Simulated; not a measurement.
# ZnGeLi, a composed functional: a self-consistent calculation at fixed positions

Program: an electronic-structure code (development build), plane waves with its own PAW datasets. The cell is a crystal's, with a point defect. It was generated, and needn't be a real material.

## Input

Lengths are in Å, energies in eV and positions fractional. Keys for the starting density, mixing and convergence are left out.

```yaml
crystal:
  lattice:
    - [-0.122013, 3.048463, 3.130457]
    - [2.982806, -0.089843, 3.098287]
    - [3.020926, 3.054414, -0.127964]
  atoms:
    - { symbol: Zn, position: [0.764314, 0.744377, 0.739886] }
    - { symbol: Ge, position: [0.508123, 0.491703, 0.502419] }
    - { symbol: Li, position: [0.008907, 0.005639, 0.02127] }
kpoints:
  mp_grid: { grid: [3, 3, 3], shift: [0, 0, 0] }
magnetization:
  spin_polarized: false
scf:
  occupations: { method: fermi_dirac, width: 0.0648 }
hamiltonian:
  pseudopotentials: { kind: paw }
  xc: { exchange: pbe, correlation: pbe, exx: { coeff: 0.295 } }
basis:
  ecutwfc: 420
```

## Result

The hybrid ran on the mesh above. Its free energy and density were then corrected to a 5×5×5 mesh, by adding the change that a PBE run showed between the two meshes.

- Free energy: -7819.9473 eV per cell, -2606.6491 eV per atom (its zero depends on the PAW datasets)
- Valence electrons: 29
- k-points at the start of the run: 14
- Spin: not polarised

Electrons near each atom are the smooth valence density's integral over a sphere (radii in Å: Zn 1.40, Ge 1.40, Li 1.40). The spheres may overlap, only waves up to 11 Å⁻¹ are summed, and the values aren't ionic charges.

| Atom | Electrons |
|---|---|
| Zn 1 | 11.19 |
| Ge 2 | 12.70 |
| Li 3 | 2.63 |

Long-wave Fourier components of the smooth valence density, as the integral over the cell of the density times exp(-iG·r), in electrons:

| h k l | d, Å | Re | Im |
|---|---|---|---|
| 0 0 1 | 3.655 | -9.27 | 9.14 |
| 1 0 0 | 3.650 | -7.80 | 9.65 |
| 0 1 0 | 3.599 | -8.91 | 8.57 |
| 1 1 1 | 3.462 | -8.39 | -9.32 |
| 1 1 0 | 3.174 | 3.11 | 0.31 |
| 1 0 1 | 3.094 | 2.99 | -0.77 |
| 0 1 1 | 3.059 | 3.01 | -0.81 |
| 1 0 -1 | 2.262 | 16.5 | -1.24 |
| 0 1 -1 | 2.252 | 16.5 | 0.49 |
| 1 -1 0 | 2.207 | 16.2 | -1.70 |
| 2 1 1 | 2.182 | 16.1 | -1.49 |
| 1 2 1 | 2.147 | 15.9 | 0.20 |
| 1 1 2 | 2.145 | 15.9 | -0.27 |
| 1 1 -1 | 1.943 | -4.89 | 6.12 |

This state isn't known to be the ground state.
